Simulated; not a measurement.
# O4Ta2, a composed functional: a self-consistent calculation at fixed positions

Program: an electronic-structure code (development build), plane waves with its own PAW datasets. The cell is a known structure type with other elements put in, then strained and with its atoms displaced. It was generated, and needn't be a real material.

## Input

Lengths are in Å, energies in eV and positions fractional. Keys for the starting density, mixing and convergence are left out.

```yaml
crystal:
  lattice:
    - [5.047462, -0.07677, -0.001681]
    - [-0.07677, 4.771604, 0.156422]
    - [-0.001145, 0.106551, 3.128689]
  atoms:
    - { symbol: O, position: [0.314773, 0.284336, 0.991753] }
    - { symbol: O, position: [0.173944, 0.799586, 0.519217] }
    - { symbol: O, position: [0.709061, 0.724814, 0.947306] }
    - { symbol: O, position: [0.754204, 0.184509, 0.432156] }
    - { symbol: Ta, position: [0.024272, 0.994976, 0.94545] }
    - { symbol: Ta, position: [0.564317, 0.510467, 0.54309] }
kpoints:
  mp_grid: { grid: [4, 4, 6], shift: [0.0, 0.0, 0.0] }
magnetization:
  spin_polarized: false
scf:
  occupations: { method: fermi_dirac }
  lower_state_search: "off"
hamiltonian:
  pseudopotentials: { kind: paw }
  xc: { exchange: r2scan, correlation: pbe }
basis:
  ecutwfc: 500
```

## Result

- Free energy: -22162.8931 eV per cell, -3693.8155 eV per atom (its zero depends on the PAW datasets)
- Energy extrapolated to zero smearing: -22162.8187 eV per cell
- Valence electrons: 50
- k-points at the start of the run: 52
- Spin: not polarised

Electrons near each atom are the smooth valence density's integral over a sphere (radii in Å: O 0.95, Ta 1.40). The spheres may overlap, only waves up to 11 Å⁻¹ are summed, and the values aren't ionic charges.

| Atom | Electrons |
|---|---|
| O 1 | 5.76 |
| O 2 | 5.84 |
| O 3 | 5.96 |
| O 4 | 5.79 |
| Ta 5 | 11.66 |
| Ta 6 | 11.70 |

Long-wave Fourier components of the smooth valence density, as the integral over the cell of the density times exp(-iG·r), in electrons:

| h k l | d, Å | Re | Im |
|---|---|---|---|
| 1 0 0 | 5.046 | -0.24 | 3.18 |
| 0 1 0 | 4.762 | 1.84 | 1.06 |
| 1 -1 0 | 3.518 | 16.3 | -5.82 |
| 1 1 0 | 3.410 | 14.7 | -0.69 |
| 0 0 1 | 3.123 | 0.09 | 4.53 |
| 0 1 1 | 2.696 | 3.14 | -1.22 |
| 1 0 1 | 2.657 | 6.23 | -2.79 |
| 1 0 -1 | 2.655 | 4.76 | -3.25 |
| 0 1 -1 | 2.535 | 9.08 | -0.36 |
| 2 0 0 | 2.523 | -3.83 | -7.55 |
| 1 -1 -1 | 2.394 | 11.5 | -3.77 |
| 0 2 0 | 2.381 | -2.95 | -0.47 |
| 1 1 1 | 2.361 | -11.1 | 0.83 |
| 1 -1 1 | 2.281 | 13.9 | 6.56 |

This state isn't known to be the ground state.
